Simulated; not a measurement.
# Pr2Pd6, PBE +U: a self-consistent calculation at fixed positions

Program: an electronic-structure code (development build), plane waves with its own PAW datasets. The cell matches entry 1523654 of the Crystallography Open Database, at 0.966 times its volume per atom.

## Input

Lengths are in Å, energies in eV and positions fractional. Keys for the starting density, mixing and convergence are left out.

```yaml
crystal:
  lattice:
    - [4.09130756, 0.0, 4.09130756]
    - [0.0, 4.09130756, 0.0]
    - [4.09130756, 0.0, -4.09130756]
  atoms:
    - { symbol: Pr, position: [0.0, 0.0, 0.0], spin: 2.0 }
    - { symbol: Pr, position: [0.5, 0.0, 0.5], spin: 2.0 }
    - { symbol: Pd, position: [0.25, 0.5, 0.75], spin: 1.0 }
    - { symbol: Pd, position: [0.75, 0.5, 0.25], spin: 1.0 }
    - { symbol: Pd, position: [0.0, 0.0, 0.5], spin: 1.0 }
    - { symbol: Pd, position: [0.5, 0.0, 0.0], spin: 1.0 }
    - { symbol: Pd, position: [0.25, 0.5, 0.25], spin: 1.0 }
    - { symbol: Pd, position: [0.75, 0.5, 0.75], spin: 1.0 }
kpoints:
  mp_grid: { grid: [3, 5, 3], shift: [0.5, 0.0, 0.5] }
magnetization:
  spin_polarized: true
scf:
  occupations: { method: fermi_dirac }
hamiltonian:
  pseudopotentials: { kind: paw }
  xc: pbe
  hubbard:
    projectors: all-electron-ortho-atomic
    sites:
      - { species: Pd, l: d, u_eff: 1.02 }
      - { species: Pr, l: f, u_eff: 5.83 }
basis:
  ecutwfc: 420
```

## Result

- Free energy: -55708.6289 eV per cell, -6963.5786 eV per atom (its zero depends on the PAW datasets)
- Energy extrapolated to zero smearing: -55708.5634 eV per cell
- Valence electrons: 134
- k-points at the start of the run: 23 (the crystal's symmetry wasn't imposed)
- Spin: collinear
- Total spin moment of the cell: about 4.3 μB

Electrons near each atom are the smooth valence density's integral over a sphere (radii in Å: Pr 1.40, Pd 1.40). The spheres may overlap, only waves up to 11 Å⁻¹ are summed, and the values aren't ionic charges. The spin moments are the program's own, from other spheres that don't overlap.

| Atom | Electrons | Spin moment, μB |
|---|---|---|
| Pr 1 | 10.63 | 1.99 |
| Pr 2 | 10.63 | 1.99 |
| Pd 3 | 17.42 | 0.01 |
| Pd 4 | 17.42 | 0.01 |
| Pd 5 | 17.42 | 0.01 |
| Pd 6 | 17.42 | 0.01 |
| Pd 7 | 17.42 | 0.01 |
| Pd 8 | 17.42 | 0.01 |

Long-wave Fourier components of the smooth valence density, as its integral over the cell times exp(-iG·r), in electrons:

| h k l | d, Å | Re | Im |
|---|---|---|---|
| 0 1 0 | 4.091 | -12.4 | 0.00 |
| 1 0 1 | 4.091 | -12.4 | 0.00 |
| 1 0 -1 | 4.091 | -12.4 | 0.00 |
| 0 0 2 | 2.893 | -12.1 | 0.00 |
| 1 1 1 | 2.893 | -12.1 | 0.00 |
| 1 1 -1 | 2.893 | -12.0 | 0.00 |
| 1 -1 1 | 2.893 | -12.0 | 0.00 |
| 1 -1 -1 | 2.893 | -12.1 | 0.00 |
| 2 0 0 | 2.893 | -12.1 | 0.00 |
| 0 1 2 | 2.362 | 62.8 | 0.00 |
| 0 1 -2 | 2.362 | 62.8 | 0.00 |
| 2 1 0 | 2.362 | 62.8 | 0.00 |
| 2 -1 0 | 2.362 | 62.8 | 0.00 |
| 1 -1 2 | 2.187 | 0.04 | 0.00 |

This state isn't known to be the ground state. An open f shell has many self-consistent states, and a run often ends in a higher one.
